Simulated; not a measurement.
# HCO3Nd, PBE: a self-consistent calculation at fixed positions

Program: an electronic-structure code (development build), plane waves with its own PAW datasets. The system is an isolated atom, molecule or cluster in a periodic box.

## Input

Lengths are in Å, energies in eV and positions fractional. Keys for the starting density, mixing and convergence are left out.

```yaml
crystal:
  lattice:
    - [19.393183, 0.0, 0.0]
    - [0.0, 19.393183, 0.0]
    - [0.0, 0.0, 19.393183]
  atoms:
    - { symbol: H, position: [0.5, 0.5, 0.5] }
    - { symbol: C, position: [0.5, 0.518475496, 0.448011258] }
    - { symbol: O, position: [0.5, 0.474601861, 0.401136441] }
    - { symbol: O, position: [0.500005462, 0.582851243, 0.43916155] }
    - { symbol: Nd, position: [0.499972692, 0.347795892, 0.40486631] }
    - { symbol: O, position: [0.3901691, 0.284369258, 0.401136441] }
kpoints:
  mp_grid: { grid: [1, 1, 1], shift: [0.0, 0.0, 0.0] }
magnetization:
  spin_polarized: false
scf:
  occupations: { method: fermi_dirac }
  lower_state_search: "off"
hamiltonian:
  pseudopotentials: { kind: paw }
  xc: pbe
total_charge: 1
basis:
  ecutwfc: 420
```

## Result

- Free energy: -9287.9304 eV per cell, -1547.9884 eV per atom (its zero depends on the PAW datasets)
- Energy extrapolated to zero smearing: -9287.5532 eV per cell
- Valence electrons: 36
- k-points at the start of the run: 1
- Spin: not polarised

Electrons near each atom are the smooth valence density's integral over a sphere (radii in Å: H 0.66, C 1.06, O 0.95, Nd 1.40). The spheres may overlap, only waves up to 11 Å⁻¹ are summed, and the values aren't ionic charges.

| Atom | Electrons |
|---|---|
| H 1 | 0.90 |
| C 2 | 5.64 |
| O 3 | 5.94 |
| O 4 | 5.78 |
| Nd 5 | 11.34 |
| O 6 | 5.24 |

Long-wave Fourier components of the smooth valence density, as its integral over the cell times exp(-iG·r), in electrons:

| h k l | d, Å | Re | Im |
|---|---|---|---|
| 0 0 1 | 19.393 | -30.5 | -17.7 |
| 0 1 0 | 19.393 | -24.5 | -13.7 |
| 1 0 0 | 19.393 | -34.1 | -4.10 |
| 0 1 1 | 13.713 | 12.6 | 22.1 |
| 0 1 -1 | 13.713 | 29.5 | -0.69 |
| 1 0 1 | 13.713 | 26.6 | 20.0 |
| 1 0 -1 | 13.713 | 31.3 | -13.4 |
| 1 1 0 | 13.713 | 19.9 | 13.0 |
| 1 -1 0 | 13.713 | 27.9 | -11.2 |
| 1 1 1 | 11.197 | -9.35 | -18.9 |
| 1 1 -1 | 11.197 | -25.4 | -1.34 |
| 1 -1 1 | 11.197 | -30.7 | -4.64 |
| 1 -1 -1 | 11.197 | -16.7 | 22.1 |
| 0 0 2 | 9.697 | 16.2 | 28.8 |

This state isn't known to be the ground state.
